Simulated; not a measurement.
# TmAu2In, a composed functional: a self-consistent calculation at fixed positions

Program: an electronic-structure code (development build), plane waves with its own PAW datasets. The cell is a known structure type with other elements put in, at an estimated volume. It was generated, and needn't be a real material.

## Input

Lengths are in Å, energies in eV and positions fractional. Keys for the starting density, mixing and convergence are left out.

```yaml
crystal:
  lattice:
    - [0.0, 3.413702, 3.413702]
    - [3.413702, 0.0, 3.413702]
    - [3.413702, 3.413702, 0.0]
  atoms:
    - { symbol: Tm, position: [0.5, 0.5, 0.5] }
    - { symbol: Au, position: [0.25, 0.25, 0.25] }
    - { symbol: Au, position: [0.75, 0.75, 0.75] }
    - { symbol: In, position: [0.0, 0.0, 0.0] }
kpoints:
  mp_grid: { grid: [5, 5, 5], shift: [0.0, 0.0, 0.0] }
magnetization:
  spin_polarized: false
scf:
  occupations: { method: fermi_dirac }
  lower_state_search: "off"
hamiltonian:
  pseudopotentials: { kind: paw }
  xc:
    exchange: { pbe: { weight: 1.0, kappa: 0.599, mu: 0.2219 } }
    correlation: lyp
basis:
  ecutwfc: 420
```

## Result

- Free energy: -44748.3010 eV per cell, -11187.0752 eV per atom (its zero depends on the PAW datasets)
- Energy extrapolated to zero smearing: -44748.1022 eV per cell
- Valence electrons: 74
- k-points at the start of the run: 10
- Spin: not polarised

Electrons near each atom are the smooth valence density's integral over a sphere (radii in Å: Tm 1.40, Au 1.40, In 1.40). The spheres may overlap, only waves up to 11 Å⁻¹ are summed, and the values aren't ionic charges.

| Atom | Electrons |
|---|---|
| Tm 1 | 21.03 |
| Au 2 | 17.93 |
| Au 3 | 17.93 |
| In 4 | 11.53 |

Long-wave Fourier components of the smooth valence density, as its integral over the cell times exp(-iG·r), in electrons:

| h k l | d, Å | Re | Im |
|---|---|---|---|
| 0 0 1 | 3.942 | -8.80 | 0.00 |
| 0 1 0 | 3.942 | -8.80 | 0.00 |
| 1 0 0 | 3.942 | -8.80 | 0.00 |
| 1 1 1 | 3.942 | -8.80 | 0.00 |
| 0 1 1 | 3.414 | -0.72 | 0.00 |
| 1 0 1 | 3.414 | -0.72 | 0.00 |
| 1 1 0 | 3.414 | -0.72 | 0.00 |
| 0 1 -1 | 2.414 | 38.3 | 0.00 |
| 1 0 -1 | 2.414 | 38.3 | 0.00 |
| 1 1 2 | 2.414 | 38.3 | 0.00 |
| 1 2 1 | 2.414 | 38.3 | 0.00 |
| 1 -1 0 | 2.414 | 38.3 | 0.00 |
| 2 1 1 | 2.414 | 38.3 | 0.00 |
| 1 2 2 | 2.058 | -7.03 | 0.00 |

This state isn't known to be the ground state.
